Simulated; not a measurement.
# InLi2Au, r2SCAN: a self-consistent calculation at fixed positions

Program: an electronic-structure code (development build), plane waves with its own PAW datasets. The cell matches entry 1510190 of the Crystallography Open Database, at 0.981 times its volume per atom.

## Input

Lengths are in Å, energies in eV and positions fractional. Keys for the starting density, mixing and convergence are left out.

```yaml
crystal:
  lattice:
    - [0.0, 3.211962, 3.211962]
    - [3.211962, 0.0, 3.211962]
    - [3.211962, 3.211962, 0.0]
  atoms:
    - { symbol: In, position: [0.0, 0.0, 0.0] }
    - { symbol: Li, position: [0.25, 0.25, 0.25] }
    - { symbol: Au, position: [0.75, 0.75, 0.75] }
    - { symbol: Li, position: [0.5, 0.5, 0.5] }
kpoints:
  mp_grid: { grid: [5, 5, 5], shift: [0.0, 0.0, 0.0] }
magnetization:
  spin_polarized: false
scf:
  occupations: { method: fermi_dirac }
  lower_state_search: "off"
hamiltonian:
  pseudopotentials: { kind: paw }
  xc: r2scan
basis:
  ecutwfc: 500
```

## Result

- Free energy: -19187.6510 eV per cell, -4796.9128 eV per atom (its zero depends on the PAW datasets)
- Energy extrapolated to zero smearing: -19187.6228 eV per cell
- Valence electrons: 38
- k-points at the start of the run: 10
- Spin: not polarised

Electrons near each atom are the smooth valence density's integral over a sphere (radii in Å: In 1.40, Li 1.40, Au 1.40). The spheres may overlap, only waves up to 11 Å⁻¹ are summed, and the values aren't ionic charges.

| Atom | Electrons |
|---|---|
| In 1 | 11.59 |
| Li 2 | 2.73 |
| Au 3 | 17.95 |
| Li 4 | 2.77 |

Long-wave Fourier components of the smooth valence density, as its integral over the cell times exp(-iG·r), in electrons:

| h k l | d, Å | Re | Im |
|---|---|---|---|
| 0 0 1 | 3.709 | 6.81 | 11.7 |
| 0 1 0 | 3.709 | 6.81 | 11.7 |
| 1 0 0 | 3.709 | 6.81 | 11.7 |
| 1 1 1 | 3.709 | 6.81 | -11.7 |
| 0 1 1 | 3.212 | -4.39 | 0.00 |
| 1 0 1 | 3.212 | -4.39 | 0.00 |
| 1 1 0 | 3.212 | -4.39 | 0.00 |
| 0 1 -1 | 2.271 | 17.3 | 0.00 |
| 1 0 -1 | 2.271 | 17.3 | 0.00 |
| 1 1 2 | 2.271 | 17.3 | 0.00 |
| 1 2 1 | 2.271 | 17.3 | 0.00 |
| 1 -1 0 | 2.271 | 17.3 | 0.00 |
| 2 1 1 | 2.271 | 17.3 | 0.00 |
| 0 1 2 | 1.937 | 3.05 | -5.15 |

This state isn't known to be the ground state.
